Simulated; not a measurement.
# Mo4Cl12, a composed functional: a self-consistent calculation at fixed positions

Program: an electronic-structure code (development build), plane waves with its own PAW datasets. The cell is a slab in vacuum. It was generated, and needn't be a real material.

## Input

Lengths are in Å, energies in eV and positions fractional. Keys for the starting density, mixing and convergence are left out.

```yaml
crystal:
  lattice:
    - [10.794083, 0.0, 0.0]
    - [-0.064572, 5.835346, 0.0]
    - [0.0, 0.0, 17.668674]
  atoms:
    - { symbol: Mo, position: [0.255103, 0.009942, 0.030217] }
    - { symbol: Mo, position: [0.762437, 0.478005, 0.203453] }
    - { symbol: Mo, position: [0.242669, 0.48805, 0.029525] }
    - { symbol: Mo, position: [0.761932, 0.986162, 0.205342] }
    - { symbol: Cl, position: [0.412435, 0.740425, 0.089869] }
    - { symbol: Cl, position: [0.590254, 0.227451, 0.149847] }
    - { symbol: Cl, position: [0.09498, 0.750815, 0.08425] }
    - { symbol: Cl, position: [0.898527, 0.216157, 0.1515] }
    - { symbol: Cl, position: [0.430553, 0.217654, 0.325158] }
    - { symbol: Cl, position: [0.612699, 0.721987, 0.261605] }
    - { symbol: Cl, position: [0.105953, 0.208501, 0.32533] }
    - { symbol: Cl, position: [0.926603, 0.724706, 0.266384] }
    - { symbol: Cl, position: [0.249675, 0.233683, 0.142973] }
    - { symbol: Cl, position: [0.748345, 0.714441, 0.090083] }
    - { symbol: Cl, position: [0.265, 0.710736, 0.282137] }
    - { symbol: Cl, position: [0.75691, 0.201779, 0.313159] }
kpoints:
  mp_grid: { grid: [2, 3, 1], shift: [0.5, 0.0, 0.0] }
magnetization:
  spin_polarized: false
scf:
  occupations: { method: fermi_dirac }
  lower_state_search: "off"
hamiltonian:
  pseudopotentials: { kind: paw }
  xc: { exchange: { pbe: 0.39, slater: 0.61 }, correlation: pbe }
basis:
  ecutwfc: 420
```

## Result

- Free energy: -31992.1540 eV per cell, -1999.5096 eV per atom (its zero depends on the PAW datasets)
- Energy extrapolated to zero smearing: -31991.6345 eV per cell
- Valence electrons: 140
- k-points at the start of the run: 3
- Spin: not polarised

Electrons near each atom are the smooth valence density's integral over a sphere (radii in Å: Mo 1.40, Cl 1.28). The spheres may overlap, only waves up to 11 Å⁻¹ are summed, and the values aren't ionic charges.

| Atom | Electrons |
|---|---|
| Mo 1 | 12.38 |
| Mo 2 | 12.62 |
| Mo 3 | 12.34 |
| Mo 4 | 12.77 |
| Cl 5 | 6.10 |
| Cl 6 | 6.13 |
| Cl 7 | 6.17 |
| Cl 8 | 6.38 |
| Cl 9 | 5.90 |
| Cl 10 | 6.19 |
| Cl 11 | 5.90 |
| Cl 12 | 6.09 |
| Cl 13 | 6.13 |
| Cl 14 | 6.18 |
| Cl 15 | 5.87 |
| Cl 16 | 6.20 |

Long-wave Fourier components of the smooth valence density, as the integral over the cell of the density times exp(-iG·r), in electrons:

| h k l | d, Å | Re | Im |
|---|---|---|---|
| 0 0 1 | 17.669 | 52.6 | -97.8 |
| 1 0 0 | 10.793 | 1.41 | 0.35 |
| 1 0 1 | 9.211 | 21.5 | -18.1 |
| 1 0 -1 | 9.211 | -20.4 | -15.6 |
| 0 0 2 | 8.834 | -25.3 | -39.2 |
| 1 0 2 | 6.836 | 5.49 | -46.2 |
| 1 0 -2 | 6.836 | -7.85 | -45.0 |
| 0 0 3 | 5.890 | 7.55 | -0.81 |
| 0 1 0 | 5.835 | 2.15 | -2.00 |
| 0 1 1 | 5.541 | -5.11 | 5.64 |
| 0 1 -1 | 5.541 | 2.44 | 9.71 |
| 2 0 0 | 5.397 | -49.3 | 2.31 |
| 1 0 3 | 5.170 | -30.4 | -37.5 |
| 1 0 -3 | 5.170 | 29.3 | -40.6 |

This state isn't known to be the ground state.
